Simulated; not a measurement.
# NdCuMn3, PBE: a self-consistent calculation at fixed positions

Program: an electronic-structure code (development build), plane waves with its own PAW datasets. The cell is disordered. It was generated, and needn't be a real material.

## Input

Lengths are in Å, energies in eV and positions fractional. Keys for the starting density, mixing and convergence are left out.

```yaml
crystal:
  lattice:
    - [4.292033, 0.034382, 0.126905]
    - [0.634757, 4.274618, -0.689738]
    - [-0.307562, 0.185537, 4.472669]
  atoms:
    - { symbol: Nd, position: [0.028873, 0.3089, 0.122032] }
    - { symbol: Cu, position: [0.058565, 0.944323, 0.577248] }
    - { symbol: Mn, position: [0.37954, 0.473866, 0.676927] }
    - { symbol: Mn, position: [0.578225, 0.972386, 0.835908] }
    - { symbol: Mn, position: [0.539723, 0.775341, 0.30908] }
kpoints:
  mp_grid: { grid: [4, 4, 4], shift: [0.0, 0.0, 0.0] }
magnetization:
  spin_polarized: false
scf:
  occupations: { method: fermi_dirac }
  lower_state_search: "off"
hamiltonian:
  pseudopotentials: { kind: paw }
  xc: pbe
basis:
  ecutwfc: 420
```

## Result

- Free energy: -25648.1175 eV per cell, -5129.6235 eV per atom (its zero depends on the PAW datasets)
- Energy extrapolated to zero smearing: -25647.8155 eV per cell
- Valence electrons: 78
- k-points at the start of the run: 36
- Spin: not polarised

Electrons near each atom are the smooth valence density's integral over a sphere (radii in Å: Nd 1.40, Cu 1.40, Mn 1.40). The spheres may overlap, only waves up to 11 Å⁻¹ are summed, and the values aren't ionic charges.

| Atom | Electrons |
|---|---|
| Nd 1 | 11.72 |
| Cu 2 | 18.91 |
| Mn 3 | 14.57 |
| Mn 4 | 14.83 |
| Mn 5 | 14.64 |

Long-wave Fourier components of the smooth valence density, as its integral over the cell times exp(-iG·r), in electrons:

| h k l | d, Å | Re | Im |
|---|---|---|---|
| 0 0 1 | 4.450 | -11.5 | 11.4 |
| 0 1 0 | 4.295 | 14.1 | 9.28 |
| 1 0 0 | 4.246 | -7.34 | -7.20 |
| 0 1 -1 | 3.299 | -7.69 | -18.1 |
| 1 1 0 | 3.265 | 3.16 | -4.36 |
| 1 0 -1 | 3.104 | -11.3 | 12.2 |
| 1 0 1 | 3.041 | 1.17 | 5.10 |
| 0 1 1 | 2.917 | -1.45 | -4.63 |
| 1 -1 0 | 2.823 | 10.8 | 18.2 |
| 1 1 -1 | 2.780 | 0.82 | -11.6 |
| 1 1 1 | 2.506 | -38.7 | 7.31 |
| 1 -1 1 | 2.459 | -10.2 | 13.4 |
| 1 -1 -1 | 2.314 | -21.7 | 2.97 |
| 0 0 2 | 2.225 | -7.91 | -7.77 |

This state isn't known to be the ground state.
